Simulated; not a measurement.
# SF2, r2SCAN: a self-consistent calculation at fixed positions

Program: an electronic-structure code (development build), plane waves with its own PAW datasets. The system is an isolated atom, molecule or cluster in a periodic box.

## Input

Lengths are in Å, energies in eV and positions fractional. Keys for the starting density, mixing and convergence are left out.

```yaml
crystal:
  lattice:
    - [10.033985, 0.0, 0.0]
    - [0.0, 10.732303, 0.0]
    - [0.0, 0.0, 10.361387]
  atoms:
    - { symbol: S, position: [0.545910164, 0.474413079, 0.572251226], spin: 0.3333 }
    - { symbol: F, position: [0.543119883, 0.406947681, 0.427748774], spin: 0.3333 }
    - { symbol: F, position: [0.454089836, 0.593052319, 0.533154737], spin: 0.3333 }
kpoints:
  mp_grid: { grid: [1, 1, 1], shift: [0.0, 0.0, 0.0] }
magnetization:
  spin_polarized: true
scf:
  occupations: { method: fermi_dirac }
hamiltonian:
  pseudopotentials: { kind: paw }
  xc: r2scan
basis:
  ecutwfc: 500
total_charge: 1
```

## Result

- Free energy: -2514.5411 eV per cell, -838.1804 eV per atom (its zero depends on the PAW datasets)
- Energy extrapolated to zero smearing: -2514.5411 eV per cell
- Valence electrons: 19
- k-points at the start of the run: 1
- Spin: collinear
- Total spin moment of the cell: about 1.0 μB

Electrons near each atom are the smooth valence density's integral over a sphere (radii in Å: S 1.32, F 0.96). The spheres may overlap, only waves up to 11 Å⁻¹ are summed, and the values aren't ionic charges. The spin moments are the program's own, from other spheres that don't overlap.

| Atom | Electrons | Spin moment, μB |
|---|---|---|
| S 1 | 5.76 | 0.24 |
| F 2 | 6.63 | 0.10 |
| F 3 | 6.67 | 0.10 |

Long-wave Fourier components of the smooth valence density, as its integral over the cell times exp(-iG·r), in electrons:

| h k l | d, Å | Re | Im |
|---|---|---|---|
| 0 1 0 | 10.732 | -16.1 | -0.77 |
| 0 0 1 | 10.361 | -17.0 | 0.48 |
| 1 0 0 | 10.034 | -17.6 | 1.22 |
| 0 1 1 | 7.454 | 12.3 | -0.26 |
| 0 1 -1 | 7.454 | 16.5 | 0.98 |
| 1 1 0 | 7.330 | 17.1 | -0.44 |
| 1 -1 0 | 7.330 | 12.7 | -1.85 |
| 1 0 1 | 7.208 | 16.4 | -1.23 |
| 1 0 -1 | 7.208 | 15.2 | -0.53 |
| 1 1 1 | 5.984 | -13.8 | 0.88 |
| 1 1 -1 | 5.984 | -16.8 | 0.16 |
| 1 -1 1 | 5.984 | -13.7 | 1.79 |
| 1 -1 -1 | 5.984 | -8.92 | 0.54 |
| 0 2 0 | 5.366 | 8.78 | 1.25 |

This state isn't known to be the ground state.
